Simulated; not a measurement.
# BaGd2CoPt5, a composed functional: a self-consistent calculation at fixed positions

Program: an electronic-structure code (development build), plane waves with its own PAW datasets. The cell is a known structure type with other elements put in, at an estimated volume. It was generated, and needn't be a real material.

## Input

Lengths are in Å, energies in eV and positions fractional. Keys for the starting density, mixing and convergence are left out.

```yaml
crystal:
  lattice:
    - [0.0, 6.394309, 0.0]
    - [4.113745, 0.0, 0.0]
    - [2.056872, 3.197154, -6.33975]
  atoms:
    - { symbol: Ba, position: [0.0, 0.0, 0.0] }
    - { symbol: Gd, position: [0.7033, 0.2033, 0.5934] }
    - { symbol: Gd, position: [0.2967, 0.7967, 0.4066] }
    - { symbol: Co, position: [0.5, 0.5, 0.0] }
    - { symbol: Pt, position: [0.5, 0.0, 0.0] }
    - { symbol: Pt, position: [0.109, 0.351, 0.298] }
    - { symbol: Pt, position: [0.593, 0.351, 0.298] }
    - { symbol: Pt, position: [0.891, 0.649, 0.702] }
    - { symbol: Pt, position: [0.407, 0.649, 0.702] }
kpoints:
  mp_grid: { grid: [3, 5, 3], shift: [0.0, 0.0, 0.5] }
magnetization:
  spin_polarized: false
scf:
  occupations: { method: fermi_dirac }
  lower_state_search: standard
hamiltonian:
  pseudopotentials: { kind: paw }
  xc: { exchange: r2scan, correlation: pbe }
basis:
  ecutwfc: 500
```

## Result

- Free energy: -92442.0671 eV per cell, -10271.3408 eV per atom (its zero depends on the PAW datasets)
- Energy extrapolated to zero smearing: -92441.8982 eV per cell
- Valence electrons: 153
- k-points at the start of the run: 16
- Spin: not polarised

Electrons near each atom are the smooth valence density's integral over a sphere (radii in Å: Ba 1.40, Gd 1.40, Co 1.39, Pt 1.40). The spheres may overlap, only waves up to 11 Å⁻¹ are summed, and the values aren't ionic charges.

| Atom | Electrons |
|---|---|
| Ba 1 | 7.45 |
| Gd 2 | 16.56 |
| Gd 3 | 16.56 |
| Co 4 | 18.34 |
| Pt 5 | 17.86 |
| Pt 6 | 17.29 |
| Pt 7 | 17.29 |
| Pt 8 | 17.29 |
| Pt 9 | 17.29 |

Long-wave Fourier components of the smooth valence density, as its integral over the cell times exp(-iG·r), in electrons:

| h k l | d, Å | Re | Im |
|---|---|---|---|
| 0 0 1 | 6.340 | -5.70 | 0.00 |
| 1 0 0 | 5.709 | -34.5 | 0.00 |
| 1 0 1 | 5.709 | -34.5 | 0.00 |
| 0 1 0 | 3.913 | -19.9 | 0.00 |
| 0 1 1 | 3.913 | -19.9 | 0.00 |
| 1 0 -1 | 3.526 | -0.73 | 0.00 |
| 1 0 2 | 3.526 | -0.73 | 0.00 |
| 1 1 1 | 3.460 | -15.6 | 0.00 |
| 1 -1 0 | 3.460 | -15.6 | 0.00 |
| 2 0 1 | 3.197 | 4.43 | 0.00 |
| 0 0 2 | 3.170 | -1.03 | 0.00 |
| 1 1 0 | 3.037 | 22.2 | 0.00 |
| 1 1 2 | 3.037 | 22.2 | 0.00 |
| 1 -1 1 | 3.037 | 22.2 | 0.00 |

This state isn't known to be the ground state.
